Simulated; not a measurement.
# C3Cl6, r2SCAN: a self-consistent calculation at fixed positions

Program: an electronic-structure code (development build), plane waves with its own PAW datasets. The system is an isolated atom, molecule or cluster in a periodic box.

## Input

Lengths are in Å, energies in eV and positions fractional. Keys for the starting density, mixing and convergence are left out.

```yaml
crystal:
  lattice:
    - [16.916659, 0.0, 0.0]
    - [0.0, 15.395478, 0.0]
    - [0.0, 0.0, 14.575356]
  atoms:
    - { symbol: C, position: [0.575164714, 0.477354242, 0.518603495] }
    - { symbol: C, position: [0.496699985, 0.520439692, 0.548074708] }
    - { symbol: C, position: [0.42814239, 0.483825982, 0.537396781] }
    - { symbol: Cl, position: [0.573989967, 0.460898959, 0.396187947] }
    - { symbol: Cl, position: [0.658645349, 0.543849614, 0.543104616] }
    - { symbol: Cl, position: [0.588801648, 0.375082893, 0.577257656] }
    - { symbol: Cl, position: [0.502201029, 0.624917107, 0.603812053] }
    - { symbol: Cl, position: [0.413339563, 0.382036532, 0.4851467] }
    - { symbol: Cl, position: [0.341354651, 0.541347306, 0.578220576] }
kpoints:
  mp_grid: { grid: [1, 1, 1], shift: [0.0, 0.0, 0.0] }
magnetization:
  spin_polarized: false
scf:
  occupations: { method: fermi_dirac }
  lower_state_search: "off"
hamiltonian:
  pseudopotentials: { kind: paw }
  xc: r2scan
basis:
  ecutwfc: 500
```

## Result

- Free energy: -7256.2944 eV per cell, -806.2549 eV per atom (its zero depends on the PAW datasets)
- Energy extrapolated to zero smearing: -7256.2944 eV per cell
- Valence electrons: 54
- k-points at the start of the run: 1
- Spin: not polarised

Electrons near each atom are the smooth valence density's integral over a sphere (radii in Å: C 1.06, Cl 1.28). The spheres may overlap, only waves up to 11 Å⁻¹ are summed, and the values aren't ionic charges.

| Atom | Electrons |
|---|---|
| C 1 | 4.17 |
| C 2 | 4.53 |
| C 3 | 4.40 |
| Cl 4 | 6.32 |
| Cl 5 | 6.34 |
| Cl 6 | 6.31 |
| Cl 7 | 6.29 |
| Cl 8 | 6.32 |
| Cl 9 | 6.27 |

Long-wave Fourier components of the smooth valence density, as its integral over the cell times exp(-iG·r), in electrons:

| h k l | d, Å | Re | Im |
|---|---|---|---|
| 1 0 0 | 16.917 | -42.9 | 3.25 |
| 0 1 0 | 15.396 | -46.0 | -3.09 |
| 0 0 1 | 14.575 | -47.4 | 10.1 |
| 1 1 0 | 11.386 | 37.0 | 0.09 |
| 1 -1 0 | 11.386 | 35.3 | -5.84 |
| 1 0 1 | 11.042 | 38.7 | -10.1 |
| 1 0 -1 | 11.042 | 36.4 | 4.89 |
| 0 1 1 | 10.584 | 37.2 | -4.48 |
| 0 1 -1 | 10.584 | 43.8 | 11.2 |
| 1 1 1 | 8.973 | -30.8 | 5.86 |
| 1 1 -1 | 8.973 | -33.3 | -7.51 |
| 1 -1 1 | 8.973 | -35.9 | 10.1 |
| 1 -1 -1 | 8.973 | -27.0 | 1.15 |
| 2 0 0 | 8.458 | 18.8 | -5.32 |

This state isn't known to be the ground state.
